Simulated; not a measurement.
# VO2LiTi2Ru2, r2SCAN: a self-consistent calculation at fixed positions

Program: an electronic-structure code (development build), plane waves with its own PAW datasets. The cell is a stack of two films. It was generated, and needn't be a real material.

## Input

Lengths are in Å, energies in eV and positions fractional. Keys for the starting density, mixing and convergence are left out.

```yaml
crystal:
  lattice:
    - [4.217979, -0.027284, 0.035296]
    - [0.415222, -3.0154, 0.006915]
    - [0.075322, -0.010943, 9.177099]
  atoms:
    - { symbol: V, position: [0.485949, 0.266052, 0.200743], spin: 2.0 }
    - { symbol: O, position: [0.795804, 0.638152, 0.116922] }
    - { symbol: O, position: [0.276493, 0.932441, 0.297215] }
    - { symbol: Li, position: [0.056886, 0.019687, 0.037557] }
    - { symbol: Ti, position: [0.121209, 0.642417, 0.453039], spin: -1.0 }
    - { symbol: Ti, position: [0.115915, 0.627313, 0.747112], spin: 1.0 }
    - { symbol: Ru, position: [0.602133, 0.204649, 0.596696], spin: -2.0 }
    - { symbol: Ru, position: [0.6485, 0.194824, 0.863212], spin: -2.0 }
kpoints:
  mp_grid: { grid: [4, 6, 2], shift: [0.5, 0.0, 0.5] }
magnetization:
  spin_polarized: true
scf:
  occupations: { method: gaussian, width: 0.1181 }
hamiltonian:
  pseudopotentials: { kind: paw }
  xc: r2scan
basis:
  ecutwfc: 500
```

## Result

- Free energy: -21049.7885 eV per cell, -2631.2236 eV per atom (its zero depends on the PAW datasets)
- Energy extrapolated to zero smearing: -21049.7737 eV per cell
- Valence electrons: 84
- k-points at the start of the run: 24
- Spin: collinear
- Total spin moment of the cell: about 1.9 μB

Electrons near each atom are the smooth valence density's integral over a sphere (radii in Å: V 1.40, O 0.95, Li 1.40, Ti 1.40, Ru 1.40). The spheres may overlap, only waves up to 11 Å⁻¹ are summed, and the values aren't ionic charges. The spin moments are the program's own, from other spheres that don't overlap.

| Atom | Electrons | Spin moment, μB |
|---|---|---|
| V 1 | 12.92 | 1.31 |
| O 2 | 5.64 | -0.06 |
| O 3 | 5.90 | -0.07 |
| Li 4 | 3.44 | 0.01 |
| Ti 5 | 11.17 | 0.37 |
| Ti 6 | 10.88 | 0.69 |
| Ru 7 | 15.11 | -0.63 |
| Ru 8 | 15.11 | -0.98 |

Long-wave Fourier components of the smooth valence density, as its integral over the cell times exp(-iG·r), in electrons:

| h k l | d, Å | Re | Im |
|---|---|---|---|
| 0 0 1 | 9.176 | -4.44 | 6.30 |
| 0 0 2 | 4.588 | -9.27 | -4.02 |
| 1 0 0 | 4.174 | -11.1 | 3.24 |
| 1 0 1 | 3.823 | -11.9 | 12.7 |
| 1 0 -1 | 3.777 | 6.87 | 7.59 |
| 1 0 2 | 3.113 | 12.7 | 12.3 |
| 1 0 -2 | 3.063 | -0.09 | -1.02 |
| 0 0 3 | 3.059 | -14.8 | 4.74 |
| 0 1 0 | 3.013 | -1.43 | -10.8 |
| 0 1 1 | 2.864 | 6.99 | -5.73 |
| 0 1 -1 | 2.860 | -2.04 | -3.06 |
| 1 1 0 | 2.627 | 6.85 | 28.9 |
| 1 1 1 | 2.534 | -13.3 | -0.92 |
| 0 1 2 | 2.521 | -4.20 | 5.61 |

This state isn't known to be the ground state.
